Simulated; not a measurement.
# Zn2Si2K2, a composed functional: a self-consistent calculation at fixed positions

Program: an electronic-structure code (development build), plane waves with its own PAW datasets. The cell is a known structure type with other elements put in, at an estimated volume. It was generated, and needn't be a real material.

## Input

Lengths are in Å, energies in eV and positions fractional. Keys for the starting density, mixing and convergence are left out.

```yaml
crystal:
  lattice:
    - [4.409622, 0.0, 0.0]
    - [-2.204811, 3.818847, 0.0]
    - [0.0, 0.0, 8.929462]
  atoms:
    - { symbol: Zn, position: [0.3333, 0.6667, 0.75] }
    - { symbol: Zn, position: [0.6666, 0.3333, 0.25] }
    - { symbol: Si, position: [0.3333, 0.6667, 0.25] }
    - { symbol: Si, position: [0.6666, 0.3333, 0.75] }
    - { symbol: K, position: [0.0, 0.0, 0.0] }
    - { symbol: K, position: [0.0, 0.0, 0.5] }
kpoints:
  mp_grid: { grid: [5, 5, 2], shift: [0.0, 0.0, 0.5] }
magnetization:
  spin_polarized: false
scf:
  occupations: { method: fermi_dirac }
  lower_state_search: "off"
hamiltonian:
  pseudopotentials: { kind: paw }
  xc: { exchange: r2scan, correlation: pbe }
basis:
  ecutwfc: 500
```

## Result

- Free energy: -11012.4013 eV per cell, -1835.4002 eV per atom (its zero depends on the PAW datasets)
- Energy extrapolated to zero smearing: -11012.3072 eV per cell
- Valence electrons: 50
- k-points at the start of the run: 9
- Spin: not polarised

Electrons near each atom are the smooth valence density's integral over a sphere (radii in Å: Zn 1.40, Si 1.40, K 1.40). The spheres may overlap, only waves up to 11 Å⁻¹ are summed, and the values aren't ionic charges.

| Atom | Electrons |
|---|---|
| Zn 1 | 11.20 |
| Zn 2 | 11.20 |
| Si 3 | 3.10 |
| Si 4 | 3.10 |
| K 5 | 7.90 |
| K 6 | 7.90 |

Long-wave Fourier components of the smooth valence density, as its integral over the cell times exp(-iG·r), in electrons:

| h k l | d, Å | Re | Im |
|---|---|---|---|
| 0 0 2 | 4.465 | -11.5 | 0.00 |
| 0 1 0 | 3.819 | 0.86 | 0.00 |
| 1 0 0 | 3.819 | 0.85 | 0.00 |
| 1 -1 0 | 3.819 | 0.85 | 0.00 |
| 0 1 1 | 3.511 | -13.1 | 0.00 |
| 0 1 -1 | 3.511 | 13.1 | 0.00 |
| 1 0 1 | 3.511 | 13.1 | 0.00 |
| 1 0 -1 | 3.511 | -13.1 | 0.00 |
| 1 -1 1 | 3.511 | -13.1 | 0.00 |
| 1 -1 -1 | 3.511 | 13.1 | 0.00 |
| 0 1 2 | 2.902 | 19.0 | 0.00 |
| 0 1 -2 | 2.902 | 19.0 | 0.00 |
| 1 0 2 | 2.902 | 19.0 | 0.00 |
| 1 0 -2 | 2.902 | 19.0 | 0.00 |

This state isn't known to be the ground state.
